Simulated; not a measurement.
# HfSe4Cu2Zn, PBE: a self-consistent calculation at fixed positions

Program: an electronic-structure code (development build), plane waves with its own PAW datasets. The cell is a known structure type with other elements put in, at an estimated volume. It was generated, and needn't be a real material.

## Input

Lengths are in Å, energies in eV and positions fractional. Keys for the starting density, mixing and convergence are left out.

```yaml
crystal:
  lattice:
    - [0.0, 5.64359745, 0.0]
    - [5.64359745, 0.0, 0.0]
    - [2.82179873, 2.82179873, -5.62444826]
  atoms:
    - { symbol: Hf, position: [0.5, 0.5, 0.0] }
    - { symbol: Se, position: [0.6301, 0.6301, 0.2572] }
    - { symbol: Se, position: [0.3699, 0.8873, 0.7428] }
    - { symbol: Se, position: [0.1127, 0.1127, 0.2572] }
    - { symbol: Se, position: [0.8873, 0.3699, 0.7428] }
    - { symbol: Cu, position: [0.75, 0.25, 0.5], spin: 1, spin_axis: [0.3974, -0.87008, -0.29161] }
    - { symbol: Cu, position: [0.25, 0.75, 0.5], spin: 1, spin_axis: [0.59711, 0.73532, -0.32057] }
    - { symbol: Zn, position: [0.0, 0.0, 0.0] }
kpoints:
  mp_grid: { grid: [4, 4, 3], shift: [0.5, 0.5, 0.5] }
magnetization:
  noncollinear: true
  spin_orbit: false
scf:
  occupations: { method: fermi_dirac, width: 0.042 }
hamiltonian:
  pseudopotentials: { kind: paw }
  xc: pbe
basis:
  ecutwfc: 420
```

## Result

- Free energy: -54171.8214 eV per cell, -6771.4777 eV per atom (its zero depends on the PAW datasets)
- Energy extrapolated to zero smearing: -54171.8214 eV per cell
- Valence electrons: 140
- k-points at the start of the run: 16
- Spin: spinor wavefunctions, with every site's spin moment under 0.01 μB

Electrons near each atom are the smooth valence density's integral over a sphere (radii in Å: Hf 1.40, Se 1.40, Cu 1.40, Zn 1.40). The spheres may overlap, only waves up to 11 Å⁻¹ are summed, and the values aren't ionic charges.

| Atom | Electrons |
|---|---|
| Hf 1 | 23.99 |
| Se 2 | 15.23 |
| Se 3 | 15.24 |
| Se 4 | 15.24 |
| Se 5 | 15.24 |
| Cu 6 | 18.55 |
| Cu 7 | 18.55 |
| Zn 8 | 11.40 |

Long-wave Fourier components of the smooth valence density, as its integral over the cell times exp(-iG·r), in electrons:

| h k l | d, Å | Re | Im |
|---|---|---|---|
| 0 0 1 | 5.624 | -4.21 | 0.00 |
| 0 1 0 | 5.044 | -9.57 | 0.00 |
| 0 1 1 | 5.044 | -9.57 | 0.00 |
| 1 0 0 | 5.044 | -9.57 | 0.00 |
| 1 0 1 | 5.044 | -9.57 | 0.00 |
| 1 1 1 | 3.991 | -2.53 | 0.00 |
| 1 -1 0 | 3.991 | -2.53 | 0.00 |
| 1 1 0 | 3.255 | 57.1 | -45.7 |
| 1 1 2 | 3.255 | 57.1 | 45.7 |
| 1 -1 1 | 3.255 | 57.1 | -45.7 |
| 1 -1 -1 | 3.255 | 57.1 | 45.7 |
| 0 1 2 | 3.123 | -11.1 | 0.00 |
| 0 1 -1 | 3.123 | -11.1 | 0.00 |
| 1 0 2 | 3.123 | -11.1 | 0.00 |

This state isn't known to be the ground state.
